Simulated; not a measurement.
# Y2C2I2, PBE0: a self-consistent calculation at fixed positions

Program: an electronic-structure code (development build), plane waves with its own PAW datasets. The cell is strained, with displaced atoms. It was generated, and needn't be a real material.

## Input

Lengths are in Å, energies in eV and positions fractional. Keys for the starting density, mixing and convergence are left out.

```yaml
crystal:
  lattice:
    - [-0.008084, 3.748971, -0.00203]
    - [3.492181, -1.881986, 0.000447]
    - [0.528018, 0.004327, -10.145409]
  atoms:
    - { symbol: "Y", position: [0.147356, 0.291914, 0.871783] }
    - { symbol: "Y", position: [0.839419, 0.711732, 0.152225] }
    - { symbol: C, position: [0.479214, 0.841605, 0.957804] }
    - { symbol: C, position: [0.588342, 0.167141, 0.029192] }
    - { symbol: I, position: [0.165912, 0.352822, 0.323584] }
    - { symbol: I, position: [0.834494, 0.656472, 0.680393] }
kpoints:
  mp_grid: { grid: [4, 4, 1], shift: [0, 0, 0] }
magnetization:
  spin_polarized: false
scf:
  occupations: { method: cold, width: 0.0588 }
hamiltonian:
  pseudopotentials: { kind: paw }
  xc: pbe0
basis:
  ecutwfc: 420
```

## Result

The hybrid ran on the mesh above. Its free energy and density were then corrected to a 6×5×2 mesh, by adding the change that a PBE run showed between the two meshes.

- Free energy: -23241.2978 eV per cell, -3873.5496 eV per atom (its zero depends on the PAW datasets)
- Valence electrons: 64
- k-points at the start of the run: 10
- Spin: not polarised

Electrons near each atom are the smooth valence density's integral over a sphere (radii in Å: Y 1.40, C 1.06, I 1.40). The spheres may overlap, only waves up to 11 Å⁻¹ are summed, and the values aren't ionic charges.

| Atom | Electrons |
|---|---|
| Y 1 | 9.17 |
| Y 2 | 9.06 |
| C 3 | 4.17 |
| C 4 | 4.12 |
| I 5 | 15.31 |
| I 6 | 15.24 |

Long-wave Fourier components of the smooth valence density, as its integral over the cell times exp(-iG·r), in electrons:

| h k l | d, Å | Re | Im |
|---|---|---|---|
| 0 0 1 | 10.145 | 6.31 | -0.45 |
| 0 0 2 | 5.073 | -14.2 | 1.33 |
| 0 1 0 | 3.483 | -13.6 | 0.33 |
| 0 0 3 | 3.382 | 15.7 | 2.07 |
| 0 1 1 | 3.349 | -2.37 | -0.14 |
| 1 -1 0 | 3.307 | 12.7 | 1.43 |
| 1 0 0 | 3.295 | 12.8 | 1.30 |
| 0 1 -1 | 3.243 | 14.5 | -1.29 |
| 1 -1 -1 | 3.167 | -13.1 | 1.27 |
| 1 0 1 | 3.158 | -14.1 | 0.63 |
| 1 -1 1 | 3.123 | 7.23 | 0.94 |
| 1 0 -1 | 3.111 | 3.88 | 1.01 |
| 0 1 2 | 2.944 | 30.1 | -2.71 |
| 0 1 -2 | 2.804 | -10.2 | -1.59 |

This state isn't known to be the ground state.
